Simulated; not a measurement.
# Si4Tm2, PBE: a self-consistent calculation at fixed positions

Program: an electronic-structure code (development build), plane waves with its own PAW datasets. The cell matches entry 4344491 of the Crystallography Open Database, at 1.040 times its volume per atom.

## Input

Lengths are in Å, energies in eV and positions fractional. Keys for the starting density, mixing and convergence are left out.

```yaml
crystal:
  lattice:
    - [1.90976989, 3.30782276, 0.0]
    - [-1.90976989, 3.30782276, 4.12348194]
    - [3.81953978, 0.0, 4.12348194]
  atoms:
    - { symbol: Si, position: [0.25, 0.4167, 0.0833] }
    - { symbol: Si, position: [0.75, 0.9167, 0.5833] }
    - { symbol: Si, position: [0.24995, 0.08335, 0.41665] }
    - { symbol: Si, position: [0.74995, 0.58335, 0.91665] }
    - { symbol: Tm, position: [0.0, 0.0, 0.0], spin: 2.0 }
    - { symbol: Tm, position: [0.5, 0.5, 0.5], spin: -2.0 }
kpoints:
  mp_grid: { grid: [5, 4, 4], shift: [0.0, 0.5, 0.5] }
magnetization:
  spin_polarized: true
scf:
  occupations: { method: fermi_dirac, width: 0.0331 }
hamiltonian:
  pseudopotentials: { kind: paw }
  xc: pbe
basis:
  ecutwfc: 420
```

## Result

- Free energy: -28368.8163 eV per cell, -4728.1361 eV per atom (its zero depends on the PAW datasets)
- Energy extrapolated to zero smearing: -28368.7947 eV per cell
- Valence electrons: 62
- k-points at the start of the run: 40
- Spin: collinear
- Total spin moment of the cell: about 0.0 μB

Electrons near each atom are the smooth valence density's integral over a sphere (radii in Å: Si 1.40, Tm 1.40). The spheres may overlap, only waves up to 11 Å⁻¹ are summed, and the values aren't ionic charges. The spin moments are the program's own, from other spheres that don't overlap.

| Atom | Electrons | Spin moment, μB |
|---|---|---|
| Si 1 | 3.96 | 0.00 |
| Si 2 | 3.96 | 0.00 |
| Si 3 | 3.96 | 0.00 |
| Si 4 | 3.96 | 0.00 |
| Tm 5 | 20.97 | 1.25 |
| Tm 6 | 20.97 | -1.25 |

Long-wave Fourier components of the smooth valence density, as its integral over the cell times exp(-iG·r), in electrons:

| h k l | d, Å | Re | Im |
|---|---|---|---|
| 0 1 1 | 4.123 | 28.5 | 0.00 |
| 1 1 0 | 3.308 | 30.4 | 0.00 |
| 0 1 -1 | 3.308 | 30.4 | 0.00 |
| 1 0 1 | 3.308 | 30.4 | 0.00 |
| 1 0 -1 | 2.580 | 29.9 | 0.00 |
| 1 2 1 | 2.580 | 29.9 | 0.00 |
| 0 0 2 | 2.580 | 29.9 | 0.00 |
| 1 1 2 | 2.580 | 29.9 | 0.00 |
| 0 2 0 | 2.580 | 29.9 | 0.00 |
| 1 -1 0 | 2.580 | 29.9 | 0.00 |
| 0 2 2 | 2.062 | 24.2 | 0.00 |
| 2 1 1 | 1.910 | 21.9 | 0.00 |
| 1 2 -1 | 1.910 | 21.9 | 0.00 |
| 1 -1 2 | 1.910 | 21.9 | 0.00 |

This state isn't known to be the ground state. An open f shell has many self-consistent states, and a run often ends in a higher one.
